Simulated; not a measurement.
# CoCs2F6, r2SCAN with spin-orbit coupling: a self-consistent calculation at fixed positions

Program: an electronic-structure code (development build), plane waves with its own PAW datasets. The cell is a known structure type with other elements put in, at an estimated volume. It was generated, and needn't be a real material.

## Input

Lengths are in Å, energies in eV and positions fractional. Keys for the starting density, mixing and convergence are left out.

```yaml
crystal:
  lattice:
    - [6.283637, 0.0, 0.0]
    - [-3.141818, 5.441792, 0.0]
    - [0.0, 0.0, 5.041728]
  atoms:
    - { symbol: Co, position: [0.0, 0.0, 0.5] }
    - { symbol: Cs, position: [0.6667, 0.3333, 0.19957] }
    - { symbol: Cs, position: [0.3333, 0.6667, 0.80043] }
    - { symbol: F, position: [0.1497, 0.2995, 0.2862] }
    - { symbol: F, position: [0.7005, 0.8502, 0.2862] }
    - { symbol: F, position: [0.1498, 0.8503, 0.2862] }
    - { symbol: F, position: [0.2995, 0.1497, 0.7138] }
    - { symbol: F, position: [0.8502, 0.7005, 0.7138] }
    - { symbol: F, position: [0.8503, 0.1498, 0.7138] }
kpoints:
  mp_grid: { grid: [4, 4, 4], shift: [0.0, 0.0, 0.5] }
magnetization:
  noncollinear: true
  spin_orbit: true
scf:
  occupations: { method: gaussian, width: 0.1029 }
hamiltonian:
  pseudopotentials: { kind: paw_fr }
  xc: r2scan
basis:
  ecutwfc: 500
```

## Result

- Free energy: -21338.5701 eV per cell, -2370.9522 eV per atom (its zero depends on the PAW datasets)
- Energy extrapolated to zero smearing: -21338.5281 eV per cell
- Valence electrons: 77
- k-points at the start of the run: 20
- Spin: spinor wavefunctions, with every site's spin moment under 0.01 μB

Electrons near each atom are the smooth valence density's integral over a sphere (radii in Å: Co 1.39, Cs 1.40, F 0.96). The spheres may overlap, only waves up to 11 Å⁻¹ are summed, and the values aren't ionic charges.

| Atom | Electrons |
|---|---|
| Co 1 | 16.83 |
| Cs 2 | 6.67 |
| Cs 3 | 6.67 |
| F 4 | 6.64 |
| F 5 | 6.64 |
| F 6 | 6.64 |
| F 7 | 6.64 |
| F 8 | 6.64 |
| F 9 | 6.64 |

Long-wave Fourier components of the smooth valence density, as the integral over the cell of the density times exp(-iG·r), in electrons:

| h k l | d, Å | Re | Im |
|---|---|---|---|
| 0 1 0 | 5.442 | 20.3 | 0.00 |
| 1 0 0 | 5.442 | 20.3 | 0.00 |
| 1 -1 0 | 5.442 | 20.3 | 0.00 |
| 0 0 1 | 5.042 | -19.8 | 0.00 |
| 0 1 1 | 3.698 | -16.2 | 0.00 |
| 0 1 -1 | 3.698 | -17.7 | 0.00 |
| 1 0 1 | 3.698 | -17.7 | 0.00 |
| 1 0 -1 | 3.698 | -16.2 | 0.00 |
| 1 -1 1 | 3.698 | -16.2 | 0.00 |
| 1 -1 -1 | 3.698 | -17.7 | 0.00 |
| 1 1 0 | 3.142 | 8.90 | -0.01 |
| 1 -2 0 | 3.142 | 8.90 | -0.01 |
| 2 -1 0 | 3.142 | 8.90 | 0.01 |
| 0 2 0 | 2.721 | -5.51 | 0.00 |

A later search on this cell and these settings reached a state 90 meV per atom lower, so the state above isn't the ground state.
